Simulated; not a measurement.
# Fe2N4C2, a composed functional +U: a self-consistent calculation at fixed positions

Program: an electronic-structure code (development build), plane waves with its own PAW datasets. The cell matches entry 7054164 of the Crystallography Open Database, at 0.992 times its volume per atom.

## Input

Lengths are in Å, energies in eV and positions fractional. Keys for the starting density, mixing and convergence are left out.

```yaml
crystal:
  lattice:
    - [3.26029159, 0.0, 0.0]
    - [-1.6301458, 2.8234949, 0.0]
    - [0.0, 0.0, 9.37604369]
  atoms:
    - { symbol: Fe, position: [0.0, 0.0, 0.5] }
    - { symbol: Fe, position: [0.0, 0.0, 0.0] }
    - { symbol: "N", position: [0.6667, 0.3333, 0.3795] }
    - { symbol: "N", position: [0.3334, 0.6667, 0.8795] }
    - { symbol: "N", position: [0.6667, 0.3333, 0.1205] }
    - { symbol: "N", position: [0.3333, 0.6666, 0.6205] }
    - { symbol: C, position: [0.6667, 0.3333, 0.25] }
    - { symbol: C, position: [0.3334, 0.6667, 0.75] }
kpoints:
  mp_grid: { grid: [6, 6, 2], shift: [0.0, 0.0, 0.0] }
magnetization:
  spin_polarized: false
scf:
  occupations: { method: fermi_dirac, width: 0.0107 }
  lower_state_search: "off"
hamiltonian:
  pseudopotentials: { kind: paw }
  xc:
    exchange: { pbe: { weight: 1.0, kappa: 0.452, mu: 0.1974 } }
    correlation: pbe
  hubbard:
    projectors: all-electron-ortho-atomic
    sites: [{ species: Fe, l: d, u_eff: 5.59 }]
basis:
  ecutwfc: 420
```

## Result

- Free energy: -10946.0298 eV per cell, -1368.2537 eV per atom (its zero depends on the PAW datasets)
- Energy extrapolated to zero smearing: -10946.0298 eV per cell
- Valence electrons: 60
- k-points at the start of the run: 40
- Spin: not polarised

Electrons near each atom are the smooth valence density's integral over a sphere (radii in Å: Fe 1.40, N 1.02, C 1.06). The spheres may overlap, only waves up to 11 Å⁻¹ are summed, and the values aren't ionic charges.

| Atom | Electrons |
|---|---|
| Fe 1 | 15.42 |
| Fe 2 | 15.42 |
| N 3 | 5.36 |
| N 4 | 5.36 |
| N 5 | 5.36 |
| N 6 | 5.36 |
| C 7 | 5.32 |
| C 8 | 5.32 |

Eigenvalues of the Hubbard occupation matrices (for one spin):

- Fe 1 3d: 0.15 0.15 0.99 0.99 0.99
- Fe 2 3d: 0.15 0.15 0.99 0.99 0.99

Long-wave Fourier components of the smooth valence density, as the integral over the cell of the density times exp(-iG·r), in electrons:

| h k l | d, Å | Re | Im |
|---|---|---|---|
| 0 0 2 | 4.688 | 22.3 | 0.00 |
| 1 -1 0 | 2.824 | 13.5 | 0.00 |
| 1 0 0 | 2.824 | 13.5 | 0.00 |
| 0 1 0 | 2.824 | 13.5 | 0.00 |
| 1 -1 1 | 2.704 | -10.7 | 0.00 |
| 1 -1 -1 | 2.704 | 10.7 | 0.00 |
| 1 0 1 | 2.704 | 10.7 | 0.00 |
| 1 0 -1 | 2.704 | -10.7 | 0.00 |
| 0 1 1 | 2.704 | -10.7 | 0.00 |
| 0 1 -1 | 2.704 | 10.7 | 0.00 |
| 1 -1 2 | 2.419 | 21.1 | 0.00 |
| 1 -1 -2 | 2.419 | 21.1 | 0.00 |
| 1 0 2 | 2.419 | 21.1 | 0.00 |
| 1 0 -2 | 2.419 | 21.1 | 0.00 |

This state isn't known to be the ground state. Spin polarisation was switched off, and a magnetic state may lie much lower.
